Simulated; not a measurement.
# KMg11F24, r2SCAN: a self-consistent calculation at fixed positions

Program: an electronic-structure code (development build), plane waves with its own PAW datasets. The cell is a crystal's, with a point defect. It was generated, and needn't be a real material.

## Input

Lengths are in Å, energies in eV and positions fractional. Keys for the starting density, mixing and convergence are left out.

```yaml
crystal:
  lattice:
    - [4.63984038, 4.63984038, 0.0]
    - [-4.63984038, 4.63984038, 0.0]
    - [0.0, 0.0, 9.18688396]
  atoms:
    - { symbol: K, position: [0.0, 0.0, 0.0] }
    - { symbol: Mg, position: [0.0, 0.0, 0.333333333] }
    - { symbol: Mg, position: [0.0, 0.0, 0.666666667] }
    - { symbol: Mg, position: [0.5, 0.5, 0.0] }
    - { symbol: Mg, position: [0.5, 0.5, 0.333333333] }
    - { symbol: Mg, position: [0.5, 0.5, 0.666666667] }
    - { symbol: Mg, position: [0.5, 0.0, 0.166666667] }
    - { symbol: Mg, position: [0.5, 0.0, 0.5] }
    - { symbol: Mg, position: [0.5, 0.0, 0.833333333] }
    - { symbol: Mg, position: [0.0, 0.5, 0.166666667] }
    - { symbol: Mg, position: [0.0, 0.5, 0.5] }
    - { symbol: Mg, position: [0.0, 0.5, 0.833333333] }
    - { symbol: F, position: [0.315256652, 0.0, 0.0], spin: 0.1667 }
    - { symbol: F, position: [0.304, 0.0, 0.333333333] }
    - { symbol: F, position: [0.304, 0.0, 0.666666667] }
    - { symbol: F, position: [0.804, 0.5, 0.0] }
    - { symbol: F, position: [0.804, 0.5, 0.333333333] }
    - { symbol: F, position: [0.804, 0.5, 0.666666667] }
    - { symbol: F, position: [0.684743348, 0.0, 0.0], spin: 0.1667 }
    - { symbol: F, position: [0.696, 0.0, 0.333333333] }
    - { symbol: F, position: [0.696, 0.0, 0.666666667] }
    - { symbol: F, position: [0.196, 0.5, 0.0] }
    - { symbol: F, position: [0.196, 0.5, 0.333333333] }
    - { symbol: F, position: [0.196, 0.5, 0.666666667] }
    - { symbol: F, position: [0.5, 0.696, 0.166666667] }
    - { symbol: F, position: [0.5, 0.696, 0.5] }
    - { symbol: F, position: [0.5, 0.696, 0.833333333] }
    - { symbol: F, position: [0.0, 0.203239973, 0.172823106], spin: 0.1667 }
    - { symbol: F, position: [0.0, 0.196, 0.5] }
    - { symbol: F, position: [0.0, 0.203239973, 0.827176894], spin: 0.1667 }
    - { symbol: F, position: [0.5, 0.304, 0.166666667] }
    - { symbol: F, position: [0.5, 0.304, 0.5] }
    - { symbol: F, position: [0.5, 0.304, 0.833333333] }
    - { symbol: F, position: [0.0, 0.796760027, 0.172823106], spin: 0.1667 }
    - { symbol: F, position: [0.0, 0.804, 0.5] }
    - { symbol: F, position: [0.0, 0.796760027, 0.827176894], spin: 0.1667 }
kpoints:
  mp_grid: { grid: [3, 3, 2], shift: [0.5, 0.5, 0.0] }
magnetization:
  spin_polarized: true
scf:
  occupations: { method: fermi_dirac }
hamiltonian:
  pseudopotentials: { kind: paw }
  xc: r2scan
basis:
  ecutwfc: 500
```

## Result

- Free energy: -42225.5367 eV per cell, -1172.9316 eV per atom (its zero depends on the PAW datasets)
- Energy extrapolated to zero smearing: -42225.4529 eV per cell
- Valence electrons: 287
- k-points at the start of the run: 8
- Spin: collinear

Electrons near each atom are the smooth valence density's integral over a sphere (radii in Å: K 1.40, Mg 1.40, F 0.96). The spheres may overlap, only waves up to 11 Å⁻¹ are summed, and the values aren't ionic charges. The spin moments are the program's own, from other spheres that don't overlap.

| Atom | Electrons | Spin moment, μB |
|---|---|---|
| K 1 | 8.72 | 0.13 |
| Mg 2 | 9.83 | 0.00 |
| Mg 3 | 9.83 | 0.00 |
| Mg 4 | 9.81 | 0.00 |
| Mg 5 | 9.81 | 0.00 |
| Mg 6 | 9.81 | 0.00 |
| Mg 7 | 9.93 | 0.00 |
| Mg 8 | 9.81 | 0.00 |
| Mg 9 | 9.93 | 0.00 |
| Mg 10 | 9.94 | 0.00 |
| Mg 11 | 9.81 | 0.00 |
| Mg 12 | 9.94 | 0.00 |
| F 13 | 6.76 | 0.17 |
| F 14 | 6.80 | 0.00 |
| F 15 | 6.80 | 0.00 |
| F 16 | 6.80 | 0.00 |
| F 17 | 6.80 | 0.01 |
| F 18 | 6.80 | 0.01 |
| F 19 | 6.76 | 0.17 |
| F 20 | 6.80 | 0.00 |
| F 21 | 6.80 | 0.00 |
| F 22 | 6.80 | 0.00 |
| F 23 | 6.80 | 0.01 |
| F 24 | 6.80 | 0.01 |
| F 25 | 6.80 | 0.00 |
| F 26 | 6.80 | 0.00 |
| F 27 | 6.80 | 0.00 |
| F 28 | 6.78 | 0.11 |
| F 29 | 6.80 | 0.00 |
| F 30 | 6.78 | 0.11 |
| F 31 | 6.80 | 0.00 |
| F 32 | 6.80 | 0.00 |
| F 33 | 6.80 | 0.00 |
| F 34 | 6.78 | 0.11 |
| F 35 | 6.80 | 0.00 |
| F 36 | 6.78 | 0.11 |

Long-wave Fourier components of the smooth valence density, as its integral over the cell times exp(-iG·r), in electrons:

| h k l | d, Å | Re | Im |
|---|---|---|---|
| 0 0 1 | 9.187 | -2.04 | 0.00 |
| 0 1 0 | 6.562 | -2.40 | 0.00 |
| 1 0 0 | 6.562 | -2.05 | 0.00 |
| 0 1 1 | 5.340 | -2.18 | 0.00 |
| 0 1 -1 | 5.340 | -2.18 | 0.00 |
| 1 0 1 | 5.340 | -3.04 | 0.00 |
| 1 0 -1 | 5.340 | -3.04 | 0.00 |
| 1 1 0 | 4.640 | -3.35 | 0.00 |
| 1 -1 0 | 4.640 | -3.35 | 0.00 |
| 0 0 2 | 4.593 | -3.11 | 0.00 |
| 1 1 1 | 4.142 | -3.11 | 0.00 |
| 1 1 -1 | 4.142 | -3.11 | 0.00 |
| 1 -1 1 | 4.142 | -3.11 | 0.00 |
| 1 -1 -1 | 4.142 | -3.11 | 0.00 |

This state isn't known to be the ground state.
